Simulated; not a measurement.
# Sc2Cd6, PBEsol: a self-consistent calculation at fixed positions

Program: an electronic-structure code (development build), plane waves with its own PAW datasets. The cell is strained, with displaced atoms. It was generated, and needn't be a real material.

## Input

Lengths are in Å, energies in eV and positions fractional. Keys for the starting density, mixing and convergence are left out.

```yaml
crystal:
  lattice:
    - [3.253064, 5.595572, -0.028291]
    - [-3.262457, 5.600996, -0.06212]
    - [0.025935, -0.040019, 4.937452]
  atoms:
    - { symbol: Sc, position: [0.326412, 0.322929, 0.295221] }
    - { symbol: Sc, position: [0.659588, 0.700118, 0.755629] }
    - { symbol: Cd, position: [0.821511, 0.798941, 0.245946] }
    - { symbol: Cd, position: [0.184526, 0.680411, 0.779029] }
    - { symbol: Cd, position: [0.334713, 0.84746, 0.271035] }
    - { symbol: Cd, position: [0.166621, 0.205892, 0.767741] }
    - { symbol: Cd, position: [0.776966, 0.384996, 0.297314] }
    - { symbol: Cd, position: [0.654154, 0.208149, 0.795738] }
kpoints:
  mp_grid: { grid: [3, 3, 4], shift: [0.0, 0.5, 0.5] }
magnetization:
  spin_polarized: false
scf:
  occupations: { method: fermi_dirac }
  lower_state_search: "off"
hamiltonian:
  pseudopotentials: { kind: paw }
  xc: pbesol
basis:
  ecutwfc: 420
```

## Result

- Free energy: -53328.3276 eV per cell, -6666.0409 eV per atom (its zero depends on the PAW datasets)
- Energy extrapolated to zero smearing: -53328.2262 eV per cell
- Valence electrons: 142
- k-points at the start of the run: 18
- Spin: not polarised

Electrons near each atom are the smooth valence density's integral over a sphere (radii in Å: Sc 1.40, Cd 1.40). The spheres may overlap, only waves up to 11 Å⁻¹ are summed, and the values aren't ionic charges.

| Atom | Electrons |
|---|---|
| Sc 1 | 9.42 |
| Sc 2 | 9.47 |
| Cd 3 | 18.81 |
| Cd 4 | 18.75 |
| Cd 5 | 18.78 |
| Cd 6 | 18.77 |
| Cd 7 | 18.81 |
| Cd 8 | 18.75 |

Long-wave Fourier components of the smooth valence density, as its integral over the cell times exp(-iG·r), in electrons:

| h k l | d, Å | Re | Im |
|---|---|---|---|
| 0 1 0 | 5.635 | -2.62 | 2.05 |
| 1 0 0 | 5.627 | -1.51 | 0.78 |
| 1 1 0 | 5.598 | 3.41 | -4.64 |
| 0 0 1 | 4.937 | 0.87 | 0.17 |
| 0 1 -1 | 3.745 | -15.4 | 0.42 |
| 1 1 -1 | 3.733 | 16.9 | 2.69 |
| 1 0 1 | 3.713 | 18.1 | 2.47 |
| 1 0 -1 | 3.709 | -16.6 | -3.88 |
| 0 1 1 | 3.682 | 22.5 | 0.55 |
| 1 1 1 | 3.673 | -14.7 | 13.6 |
| 1 -1 0 | 3.258 | -11.8 | -11.4 |
| 1 2 0 | 3.240 | -12.5 | -2.03 |
| 2 1 0 | 3.236 | -15.3 | 2.55 |
| 0 2 0 | 2.817 | -51.9 | 10.4 |

This state isn't known to be the ground state.
